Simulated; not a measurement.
# BeO3, r2SCAN: a self-consistent calculation at fixed positions

Program: an electronic-structure code (development build), plane waves with its own PAW datasets. The system is an isolated atom, molecule or cluster in a periodic box.

## Input

Lengths are in Å, energies in eV and positions fractional. Keys for the starting density, mixing and convergence are left out.

```yaml
crystal:
  lattice:
    - [9.882027, 0.0, 0.0]
    - [0.0, 11.37522, 0.0]
    - [0.0, 0.0, 11.377541]
  atoms:
    - { symbol: Be, position: [0.534749012, 0.504072669, 0.479699012] }
    - { symbol: O, position: [0.486486403, 0.595821199, 0.40409636] }
    - { symbol: O, position: [0.465250988, 0.404178801, 0.443058327] }
    - { symbol: O, position: [0.508188321, 0.5217638, 0.59590364] }
kpoints:
  mp_grid: { grid: [1, 1, 1], shift: [0.0, 0.0, 0.0] }
magnetization:
  spin_polarized: false
scf:
  occupations: { method: fermi_dirac, width: 0.0122 }
  lower_state_search: "off"
hamiltonian:
  pseudopotentials: { kind: paw }
  xc: r2scan
basis:
  ecutwfc: 500
```

## Result

- Free energy: -1786.7239 eV per cell, -446.6810 eV per atom (its zero depends on the PAW datasets)
- Energy extrapolated to zero smearing: -1786.7090 eV per cell
- Valence electrons: 20
- k-points at the start of the run: 1
- Spin: not polarised

Electrons near each atom are the smooth valence density's integral over a sphere (radii in Å: Be 1.31, O 0.95). The spheres may overlap, only waves up to 11 Å⁻¹ are summed, and the values aren't ionic charges.

| Atom | Electrons |
|---|---|
| Be 1 | 6.76 |
| O 2 | 5.36 |
| O 3 | 5.38 |
| O 4 | 5.42 |

Long-wave Fourier components of the smooth valence density, as its integral over the cell times exp(-iG·r), in electrons:

| h k l | d, Å | Re | Im |
|---|---|---|---|
| 0 0 1 | 11.377 | -16.9 | -2.25 |
| 0 1 0 | 11.375 | -17.3 | 0.87 |
| 1 0 0 | 9.882 | -19.0 | -1.30 |
| 0 1 1 | 8.044 | 14.8 | 0.94 |
| 0 1 -1 | 8.044 | 14.3 | -1.59 |
| 1 0 1 | 7.461 | 15.2 | 3.27 |
| 1 0 -1 | 7.461 | 16.9 | -0.95 |
| 1 1 0 | 7.460 | 16.0 | 0.05 |
| 1 -1 0 | 7.460 | 16.9 | 1.86 |
| 1 1 1 | 6.239 | -13.0 | -1.59 |
| 1 1 -1 | 6.239 | -13.8 | 0.62 |
| 1 -1 1 | 6.239 | -13.3 | -2.47 |
| 1 -1 -1 | 6.239 | -15.3 | 0.01 |
| 0 0 2 | 5.689 | 9.20 | 3.90 |

This state isn't known to be the ground state.
